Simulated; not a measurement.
# Ti2Si2Cs2, PBE with spin-orbit coupling: a self-consistent calculation at fixed positions

Program: an electronic-structure code (development build), plane waves with its own PAW datasets. The cell is a known structure type with other elements put in, at an estimated volume. It was generated, and needn't be a real material.

## Input

Lengths are in Å, energies in eV and positions fractional. Keys for the starting density, mixing and convergence are left out.

```yaml
crystal:
  lattice:
    - [4.429092, 0.0, 0.0]
    - [0.0, 4.429092, 0.0]
    - [0.0, 0.0, 7.903814]
  atoms:
    - { symbol: Ti, position: [0.75, 0.25, 0.0], spin: 1, spin_axis: [0.0, 0.0, 1.0] }
    - { symbol: Ti, position: [0.25, 0.75, 0.0], spin: 1, spin_axis: [0.0, 0.0, 1.0] }
    - { symbol: Si, position: [0.25, 0.25, 0.223] }
    - { symbol: Si, position: [0.75, 0.75, 0.777] }
    - { symbol: Cs, position: [0.25, 0.25, 0.622] }
    - { symbol: Cs, position: [0.75, 0.75, 0.378] }
kpoints:
  mp_grid: { grid: [4, 4, 3], shift: [0.0, 0.0, 0.0] }
magnetization:
  noncollinear: true
  spin_orbit: true
scf:
  occupations: { method: fermi_dirac, width: 0.0318 }
hamiltonian:
  pseudopotentials: { kind: paw_fr }
  xc: pbe
basis:
  ecutwfc: 420
```

## Result

- Free energy: -17618.9242 eV per cell, -2936.4874 eV per atom (its zero depends on the PAW datasets)
- Energy extrapolated to zero smearing: -17618.9135 eV per cell
- Valence electrons: 50
- k-points at the start of the run: 12
- Spin: spinor wavefunctions
- Total spin moment of the cell: about (0.0, 0.0, 2.0) μB

Electrons near each atom are the smooth valence density's integral over a sphere (radii in Å: Ti 1.40, Si 1.40, Cs 1.40). The spheres may overlap, only waves up to 11 Å⁻¹ are summed, and the values aren't ionic charges. The spin moments are the program's own, under a smooth weight round each atom that overlaps its neighbours', so an atom can show some of a neighbour's spin and they needn't add up to the total.

| Atom | Electrons | Spin moment (x, y, z), μB |
|---|---|---|
| Ti 1 | 10.60 | 0.00, 0.00, 0.75 |
| Ti 2 | 10.60 | 0.00, 0.00, 0.75 |
| Si 3 | 3.24 | 0.00, 0.00, -0.06 |
| Si 4 | 3.24 | 0.00, 0.00, -0.06 |
| Cs 5 | 6.76 | 0.00, 0.00, 0.00 |
| Cs 6 | 6.76 | 0.00, 0.00, 0.00 |

Long-wave Fourier components of the smooth valence density, as its integral over the cell times exp(-iG·r), in electrons:

| h k l | d, Å | Re | Im |
|---|---|---|---|
| 0 0 1 | 7.904 | 12.4 | 0.00 |
| 0 0 2 | 3.952 | 13.9 | 0.00 |
| 0 1 1 | 3.864 | 2.33 | 0.00 |
| 0 1 -1 | 3.864 | -2.33 | 0.00 |
| 1 0 1 | 3.864 | 2.33 | 0.00 |
| 1 0 -1 | 3.864 | -2.33 | 0.00 |
| 1 1 0 | 3.132 | 5.88 | 0.00 |
| 1 -1 0 | 3.132 | -5.88 | 0.00 |
| 0 1 2 | 2.949 | -6.50 | 0.00 |
| 0 1 -2 | 2.949 | 6.50 | 0.00 |
| 1 0 2 | 2.949 | -6.50 | 0.00 |
| 1 0 -2 | 2.949 | 6.50 | 0.00 |
| 1 1 1 | 2.912 | 17.8 | 0.00 |
| 1 1 -1 | 2.912 | 17.8 | 0.00 |

This state isn't known to be the ground state.
